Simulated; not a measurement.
# P2CeNi2, a composed functional: a self-consistent calculation at fixed positions

Program: an electronic-structure code (development build), plane waves with its own PAW datasets. The cell is a known structure type with other elements put in, at an estimated volume. It was generated, and needn't be a real material.

## Input

Lengths are in Å, energies in eV and positions fractional. Keys for the starting density, mixing and convergence are left out.

```yaml
crystal:
  lattice:
    - [0.0, 4.012902, 0.0]
    - [4.012902, 0.0, 0.0]
    - [2.006451, 2.006451, -4.823094]
  atoms:
    - { symbol: P, position: [0.376, 0.376, 0.248] }
    - { symbol: P, position: [0.624, 0.624, 0.752] }
    - { symbol: Ce, position: [0.0, 0.0, 0.0] }
    - { symbol: Ni, position: [0.75, 0.25, 0.5] }
    - { symbol: Ni, position: [0.25, 0.75, 0.5] }
kpoints:
  mp_grid: { grid: [3, 3, 2], shift: [0, 0, 0] }
magnetization:
  spin_polarized: false
scf:
  occupations: { method: gaussian, width: 0.2007 }
hamiltonian:
  pseudopotentials: { kind: paw }
  xc:
    exchange: pbe
    correlation: pbe
    exx: { coeff: 0.252, omega: 0.165 }
basis:
  ecutwfc: 420
```

## Result

The hybrid ran on the mesh above. Its free energy and density were then corrected to a 5×5×4 mesh, by adding the change that a PBE run showed between the two meshes.

- Free energy: -19771.2658 eV per cell, -3954.2532 eV per atom (its zero depends on the PAW datasets)
- Valence electrons: 58
- k-points at the start of the run: 8
- Spin: not polarised

Electrons near each atom are the smooth valence density's integral over a sphere (radii in Å: P 1.39, Ce 1.40, Ni 1.38). The spheres may overlap, only waves up to 11 Å⁻¹ are summed, and the values aren't ionic charges.

| Atom | Electrons |
|---|---|
| P 1 | 4.80 |
| P 2 | 4.80 |
| Ce 3 | 9.25 |
| Ni 4 | 17.93 |
| Ni 5 | 17.93 |

Long-wave Fourier components of the smooth valence density, as its integral over the cell times exp(-iG·r), in electrons:

| h k l | d, Å | Re | Im |
|---|---|---|---|
| 0 0 1 | 4.823 | -24.1 | 0.00 |
| 0 1 0 | 3.705 | 2.47 | 0.00 |
| 0 1 1 | 3.705 | 2.47 | 0.00 |
| 1 0 0 | 3.705 | 2.47 | 0.00 |
| 1 0 1 | 3.705 | 2.47 | 0.00 |
| 1 1 1 | 2.838 | -19.7 | 0.00 |
| 1 -1 0 | 2.838 | -19.7 | 0.00 |
| 0 1 2 | 2.509 | 4.52 | 0.00 |
| 0 1 -1 | 2.509 | 4.51 | 0.00 |
| 1 0 2 | 2.509 | 4.52 | 0.00 |
| 1 0 -1 | 2.509 | 4.51 | 0.00 |
| 1 1 0 | 2.446 | 27.3 | 0.00 |
| 1 1 2 | 2.446 | 27.3 | 0.00 |
| 1 -1 1 | 2.446 | 27.3 | 0.00 |

This state isn't known to be the ground state.
